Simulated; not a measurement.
# CoS4Mo2, PBEsol +U with spin-orbit coupling: a self-consistent calculation at fixed positions

Program: an electronic-structure code (development build), plane waves with its own PAW datasets. The cell is strained, with displaced atoms. It was generated, and needn't be a real material.

## Input

Lengths are in Å, energies in eV and positions fractional. Keys for the starting density, mixing and convergence are left out.

```yaml
crystal:
  lattice:
    - [-0.050016, 3.151087, 0.005146]
    - [3.648891, -1.623828, 5.135624]
    - [2.767014, -0.051619, -5.117313]
  atoms:
    - { symbol: Co, position: [0.094322, 0.02298, 0.015326], spin: 3, spin_axis: [0.47562, -0.00887, -0.87961] }
    - { symbol: S, position: [0.33875, 0.692115, 0.027234] }
    - { symbol: S, position: [0.581897, 0.278323, 0.966352] }
    - { symbol: S, position: [0.141035, 0.206745, 0.419007] }
    - { symbol: S, position: [0.909869, 0.77848, 0.528078] }
    - { symbol: Mo, position: [0.25985, 0.493732, 0.336461], spin: 2, spin_axis: [0.47562, -0.00887, -0.87961] }
    - { symbol: Mo, position: [0.812592, 0.478876, 0.68834], spin: 2, spin_axis: [0.47562, -0.00887, -0.87961] }
kpoints:
  mp_grid: { grid: [6, 3, 4], shift: [0.5, 0.0, 0.5] }
magnetization:
  noncollinear: true
  spin_orbit: true
scf:
  occupations: { method: cold, width: 0.0327 }
hamiltonian:
  pseudopotentials: { kind: paw_fr }
  xc: pbesol
  hubbard:
    projectors: all-electron-ortho-atomic
    sites: [{ species: Co, l: d, u_eff: 6.34 }]
basis:
  ecutwfc: 420
```

## Result

- Free energy: -18429.8460 eV per cell, -2632.8351 eV per atom (its zero depends on the PAW datasets)
- Energy extrapolated to zero smearing: -18429.8462 eV per cell
- Valence electrons: 69
- k-points at the start of the run: 72
- Spin: spinor wavefunctions
- Total spin moment of the cell: about (0.4, 1.6, -0.4) μB

Electrons near each atom are the smooth valence density's integral over a sphere (radii in Å: Co 1.39, S 1.32, Mo 1.40). The spheres may overlap, only waves up to 11 Å⁻¹ are summed, and the values aren't ionic charges. The spin moments are the program's own, under a smooth weight round each atom that overlaps its neighbours', so an atom can show some of a neighbour's spin and they needn't add up to the total.

| Atom | Electrons | Spin moment (x, y, z), μB |
|---|---|---|
| Co 1 | 17.04 | 0.39, 1.53, -0.43 |
| S 2 | 5.58 | -0.01, -0.02, 0.01 |
| S 3 | 5.70 | 0.00, 0.01, 0.00 |
| S 4 | 6.13 | 0.00, 0.02, -0.01 |
| S 5 | 5.68 | 0.00, -0.01, 0.00 |
| Mo 6 | 13.58 | 0.00, 0.00, 0.00 |
| Mo 7 | 13.28 | 0.00, 0.01, 0.00 |

Eigenvalues of the Hubbard occupation matrices (spin and orbital together):

- Co 1 3d: 0.09 0.13 0.92 0.93 0.95 0.96 0.96 0.97 0.97 0.98

Long-wave Fourier components of the smooth valence density, as its integral over the cell times exp(-iG·r), in electrons:

| h k l | d, Å | Re | Im |
|---|---|---|---|
| 0 1 0 | 5.630 | -8.20 | -4.36 |
| 0 0 1 | 5.209 | 5.52 | -1.89 |
| 0 1 -1 | 5.126 | 21.2 | 0.33 |
| 0 1 1 | 3.182 | 17.3 | -3.74 |
| 0 2 -1 | 3.126 | 8.30 | -5.04 |
| 1 -1 0 | 3.054 | 10.0 | -5.77 |
| 1 0 0 | 3.013 | 13.1 | -9.29 |
| 0 1 -2 | 2.908 | 16.4 | 3.31 |
| 0 2 0 | 2.815 | 17.8 | -2.21 |
| 1 0 -1 | 2.790 | 17.4 | -7.42 |
| 1 -1 1 | 2.750 | 19.0 | -11.7 |
| 0 0 2 | 2.604 | 10.4 | 0.12 |
| 0 2 -2 | 2.563 | -2.37 | -3.32 |
| 1 -1 -1 | 2.533 | -4.39 | -0.68 |

This state isn't known to be the ground state.
